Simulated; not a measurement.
# Rb3Cl6Pr, PBEsol +U: a self-consistent calculation at fixed positions

Program: an electronic-structure code (development build), plane waves with its own PAW datasets. The cell is a known structure type with other elements put in, at an estimated volume. It was generated, and needn't be a real material.

## Input

Lengths are in Å, energies in eV and positions fractional. Keys for the starting density, mixing and convergence are left out.

```yaml
crystal:
  lattice:
    - [0.0, 5.342142, 5.342142]
    - [5.342142, 0.0, 5.342142]
    - [5.342142, 5.342142, 0.0]
  atoms:
    - { symbol: Rb, position: [0.25, 0.25, 0.25], spin: 0.0 }
    - { symbol: Rb, position: [0.75, 0.75, 0.75], spin: 0.0 }
    - { symbol: Rb, position: [0.5, 0.5, 0.5], spin: 0.0 }
    - { symbol: Cl, position: [0.2299, 0.7701, 0.7701], spin: 0.0 }
    - { symbol: Cl, position: [0.7701, 0.2299, 0.7701], spin: 0.0 }
    - { symbol: Cl, position: [0.7701, 0.2299, 0.2299], spin: 0.0 }
    - { symbol: Cl, position: [0.2299, 0.7701, 0.2299], spin: 0.0 }
    - { symbol: Cl, position: [0.7701, 0.7701, 0.2299], spin: 0.0 }
    - { symbol: Cl, position: [0.2299, 0.2299, 0.7701], spin: 0.0 }
    - { symbol: Pr, position: [0.0, 0.0, 0.0], spin: 2.0 }
kpoints:
  mp_grid: { grid: [3, 3, 3], shift: [0.0, 0.0, 0.0] }
magnetization:
  spin_polarized: true
scf:
  occupations: { method: fermi_dirac, width: 0.0107 }
hamiltonian:
  pseudopotentials: { kind: paw }
  xc: pbesol
  hubbard:
    projectors: all-electron-ortho-atomic
    sites: [{ species: Pr, l: f, u_eff: 3.15 }]
    double_counting: amf
basis:
  ecutwfc: 420
```

## Result

- Free energy: -22877.5326 eV per cell, -2287.7533 eV per atom (its zero depends on the PAW datasets)
- Energy extrapolated to zero smearing: -22877.5326 eV per cell
- Valence electrons: 82
- k-points at the start of the run: 14 (the crystal's symmetry wasn't imposed)
- Spin: collinear, with every site's spin moment under 0.01 μB

Electrons near each atom are the smooth valence density's integral over a sphere (radii in Å: Rb 1.40, Cl 1.28, Pr 1.40). The spheres may overlap, only waves up to 11 Å⁻¹ are summed, and the values aren't ionic charges.

| Atom | Electrons |
|---|---|
| Rb 1 | 7.42 |
| Rb 2 | 7.42 |
| Rb 3 | 7.59 |
| Cl 4 | 6.32 |
| Cl 5 | 6.32 |
| Cl 6 | 6.32 |
| Cl 7 | 6.32 |
| Cl 8 | 6.32 |
| Cl 9 | 6.32 |
| Pr 10 | 10.95 |

Eigenvalues of the Hubbard occupation matrices (spin up; spin down):

- Pr 10 4f: 0.00 0.01 0.02 0.05 0.05 0.05 0.99; 0.00 0.01 0.02 0.05 0.05 0.05 0.99

Long-wave Fourier components of the smooth valence density, as its integral over the cell times exp(-iG·r), in electrons:

| h k l | d, Å | Re | Im |
|---|---|---|---|
| 0 0 1 | 6.169 | 7.64 | 0.00 |
| 0 1 0 | 6.169 | 7.64 | 0.00 |
| 1 0 0 | 6.169 | 7.64 | 0.00 |
| 1 1 1 | 6.169 | 7.64 | 0.00 |
| 0 1 1 | 5.342 | 14.9 | 0.00 |
| 1 0 1 | 5.342 | 14.9 | 0.00 |
| 1 1 0 | 5.342 | 14.9 | 0.00 |
| 0 1 -1 | 3.777 | 14.7 | 0.00 |
| 1 0 -1 | 3.777 | 14.7 | 0.00 |
| 1 1 2 | 3.777 | 14.8 | 0.00 |
| 1 -1 0 | 3.777 | 14.8 | 0.00 |
| 1 2 1 | 3.777 | 14.7 | 0.00 |
| 2 1 1 | 3.777 | 14.7 | 0.00 |
| 0 1 2 | 3.221 | 0.74 | 0.00 |

This state isn't known to be the ground state. An open f shell has many self-consistent states, and a run often ends in a higher one.
